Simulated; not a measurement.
# O6Rb6Sb, a composed functional: a self-consistent calculation at fixed positions

Program: an electronic-structure code (development build), plane waves with its own PAW datasets. The cell is a known structure type with other elements put in, then strained and with its atoms displaced. It was generated, and needn't be a real material.

## Input

Lengths are in Å, energies in eV and positions fractional. Keys for the starting density, mixing and convergence are left out.

```yaml
crystal:
  lattice:
    - [5.276062, 3.06412, 3.469899]
    - [-5.243265, 3.045759, 3.435811]
    - [0.000498, -6.084383, 3.430258]
  atoms:
    - { symbol: O, position: [0.275382, 0.949534, 0.116165] }
    - { symbol: O, position: [0.108814, 0.275366, 0.95802] }
    - { symbol: O, position: [0.962709, 0.124615, 0.279921] }
    - { symbol: O, position: [0.715741, 0.055823, 0.880137] }
    - { symbol: O, position: [0.888124, 0.703599, 0.049126] }
    - { symbol: O, position: [0.051657, 0.89864, 0.721144] }
    - { symbol: Rb, position: [0.148398, 0.285421, 0.561429] }
    - { symbol: Rb, position: [0.581228, 0.141497, 0.287198] }
    - { symbol: Rb, position: [0.289879, 0.572754, 0.153993] }
    - { symbol: Rb, position: [0.849734, 0.726981, 0.4276] }
    - { symbol: Rb, position: [0.432352, 0.837319, 0.706574] }
    - { symbol: Rb, position: [0.71375, 0.422155, 0.85151] }
    - { symbol: Sb, position: [0.999629, 0.995583, 0.999358] }
kpoints:
  mp_grid: { grid: [3, 3, 3], shift: [0.0, 0.0, 0.0] }
magnetization:
  spin_polarized: false
scf:
  occupations: { method: fermi_dirac }
  lower_state_search: "off"
hamiltonian:
  pseudopotentials: { kind: paw }
  xc: { exchange: r2scan, correlation: pbe }
basis:
  ecutwfc: 500
```

## Result

- Free energy: -29574.1735 eV per cell, -2274.9364 eV per atom (its zero depends on the PAW datasets)
- Energy extrapolated to zero smearing: -29574.0483 eV per cell
- Valence electrons: 105
- k-points at the start of the run: 14
- Spin: not polarised

Electrons near each atom are the smooth valence density's integral over a sphere (radii in Å: O 0.95, Rb 1.40, Sb 1.40). The spheres may overlap, only waves up to 11 Å⁻¹ are summed, and the values aren't ionic charges.

| Atom | Electrons |
|---|---|
| O 1 | 5.63 |
| O 2 | 5.62 |
| O 3 | 5.65 |
| O 4 | 5.61 |
| O 5 | 5.61 |
| O 6 | 5.64 |
| Rb 7 | 7.58 |
| Rb 8 | 7.53 |
| Rb 9 | 7.53 |
| Rb 10 | 7.54 |
| Rb 11 | 7.53 |
| Rb 12 | 7.57 |
| Sb 13 | 13.19 |

Long-wave Fourier components of the smooth valence density, as its integral over the cell times exp(-iG·r), in electrons:

| h k l | d, Å | Re | Im |
|---|---|---|---|
| 1 0 0 | 6.870 | 23.7 | 0.21 |
| 0 0 1 | 6.830 | 22.7 | -0.76 |
| 0 1 0 | 6.821 | 23.5 | -0.21 |
| 1 0 -1 | 5.280 | 13.4 | 1.11 |
| 0 1 -1 | 5.264 | 11.0 | -0.51 |
| 1 -1 0 | 5.260 | 11.9 | 1.09 |
| 1 1 0 | 4.508 | 8.97 | -1.12 |
| 1 0 1 | 4.500 | 7.46 | -0.41 |
| 0 1 1 | 4.482 | 6.96 | -0.03 |
| 1 1 -1 | 4.187 | 5.66 | -1.64 |
| 1 -1 1 | 4.170 | 4.31 | -1.75 |
| 1 -1 -1 | 4.164 | 3.59 | -1.80 |
| 1 1 1 | 3.445 | 21.2 | 0.90 |
| 2 0 0 | 3.435 | 4.29 | -1.50 |

This state isn't known to be the ground state.
